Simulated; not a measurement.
# Se3Zn, r2SCAN0: a self-consistent calculation at fixed positions

Program: an electronic-structure code (development build), plane waves with its own PAW datasets. The cell is a known structure type with other elements put in, then strained and with its atoms displaced. It was generated, and needn't be a real material.

## Input

Lengths are in Å, energies in eV and positions fractional. Keys for the starting density, mixing and convergence are left out.

```yaml
crystal:
  lattice:
    - [4.410836, 0.041097, -0.067703]
    - [0.041097, 4.455747, 0.122735]
    - [-0.067703, 0.122735, 4.384445]
  atoms:
    - { symbol: Se, position: [0.991505, 0.507815, 0.484565] }
    - { symbol: Se, position: [0.507212, 0.995917, 0.502854] }
    - { symbol: Se, position: [0.497522, 0.521025, 0.992985] }
    - { symbol: Zn, position: [0.00036, 0.00083, 0.994595] }
kpoints:
  mp_grid: { grid: [3, 3, 3], shift: [0, 0, 0] }
magnetization:
  spin_polarized: false
scf:
  occupations: { method: fermi_dirac }
hamiltonian:
  pseudopotentials: { kind: paw }
  xc: r2scan0
basis:
  ecutwfc: 500
```

## Result

The hybrid ran on the mesh above. Its free energy and density were then corrected to a 4×4×4 mesh, by adding the change that an r2SCAN run showed between the two meshes.

- Free energy: -19753.2029 eV per cell, -4938.3007 eV per atom (its zero depends on the PAW datasets)
- Valence electrons: 60
- k-points at the start of the run: 14
- Spin: not polarised

Electrons near each atom are the smooth valence density's integral over a sphere (radii in Å: Se 1.40, Zn 1.40). The spheres may overlap, only waves up to 11 Å⁻¹ are summed, and the values aren't ionic charges.

| Atom | Electrons |
|---|---|
| Se 1 | 14.73 |
| Se 2 | 14.73 |
| Se 3 | 14.73 |
| Zn 4 | 10.75 |

Long-wave Fourier components of the smooth valence density, as its integral over the cell times exp(-iG·r), in electrons:

| h k l | d, Å | Re | Im |
|---|---|---|---|
| 0 1 0 | 4.450 | -3.10 | 2.66 |
| 1 0 0 | 4.409 | -3.22 | 1.06 |
| 0 0 1 | 4.378 | -3.15 | -0.12 |
| 0 1 1 | 3.212 | -2.60 | 1.70 |
| 1 1 0 | 3.163 | -2.68 | -1.18 |
| 1 0 -1 | 3.157 | -2.57 | 0.19 |
| 1 -1 0 | 3.101 | -2.63 | 1.30 |
| 1 0 1 | 3.058 | -2.46 | -2.73 |
| 0 1 -1 | 3.037 | -2.52 | -0.47 |
| 1 -1 -1 | 2.607 | 37.0 | 0.30 |
| 1 1 1 | 2.585 | 36.8 | 0.12 |
| 1 1 -1 | 2.543 | 36.2 | -2.76 |
| 1 -1 1 | 2.461 | 35.1 | 3.08 |
| 0 2 0 | 2.225 | 32.3 | -2.69 |

This state isn't known to be the ground state.
